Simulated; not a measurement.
# ScTl2Mg2, PBE: a self-consistent calculation at fixed positions

Program: an electronic-structure code (development build), plane waves with its own PAW datasets. The cell is a known structure type with other elements put in, then strained and with its atoms displaced. It was generated, and needn't be a real material.

## Input

Lengths are in Å, energies in eV and positions fractional. Keys for the starting density, mixing and convergence are left out.

```yaml
crystal:
  lattice:
    - [2.340444, 4.039498, -0.021934]
    - [-2.34523, 4.042261, -0.048033]
    - [0.042223, -0.065351, 7.521863]
  atoms:
    - { symbol: Sc, position: [0.982337, 0.049985, 0.998977] }
    - { symbol: Tl, position: [0.75822, 0.60472, 0.239862] }
    - { symbol: Tl, position: [0.343679, 0.318545, 0.795136] }
    - { symbol: Mg, position: [0.611611, 0.613771, 0.58231] }
    - { symbol: Mg, position: [0.398257, 0.363702, 0.380043] }
kpoints:
  mp_grid: { grid: [5, 5, 3], shift: [0.0, 0.0, 0.0] }
magnetization:
  spin_polarized: false
scf:
  occupations: { method: fermi_dirac }
  lower_state_search: "off"
hamiltonian:
  pseudopotentials: { kind: paw }
  xc: pbe
basis:
  ecutwfc: 420
```

## Result

- Free energy: -28870.1067 eV per cell, -5774.0213 eV per atom (its zero depends on the PAW datasets)
- Energy extrapolated to zero smearing: -28870.0371 eV per cell
- Valence electrons: 57
- k-points at the start of the run: 38
- Spin: not polarised

Electrons near each atom are the smooth valence density's integral over a sphere (radii in Å: Sc 1.40, Tl 1.40, Mg 1.40). The spheres may overlap, only waves up to 11 Å⁻¹ are summed, and the values aren't ionic charges.

| Atom | Electrons |
|---|---|
| Sc 1 | 9.32 |
| Tl 2 | 11.47 |
| Tl 3 | 11.37 |
| Mg 4 | 8.98 |
| Mg 5 | 8.99 |

Long-wave Fourier components of the smooth valence density, as its integral over the cell times exp(-iG·r), in electrons:

| h k l | d, Å | Re | Im |
|---|---|---|---|
| 0 0 1 | 7.521 | -1.00 | -2.15 |
| 0 1 0 | 4.055 | -14.8 | -5.90 |
| 1 0 0 | 4.052 | -9.33 | 2.80 |
| 1 1 0 | 4.040 | -1.11 | -0.67 |
| 0 0 2 | 3.760 | -3.77 | 4.70 |
| 0 1 -1 | 3.597 | 8.25 | -7.99 |
| 1 1 -1 | 3.585 | 7.89 | -0.36 |
| 1 0 1 | 3.568 | 24.4 | -4.94 |
| 1 0 -1 | 3.565 | 6.15 | 1.90 |
| 0 1 1 | 3.542 | 19.6 | -0.34 |
| 1 1 1 | 3.534 | -0.03 | 2.50 |
| 0 1 -2 | 2.783 | -2.73 | 1.91 |
| 1 1 -2 | 2.777 | 29.0 | -2.38 |
| 1 0 2 | 2.757 | 16.7 | -2.02 |

This state isn't known to be the ground state.
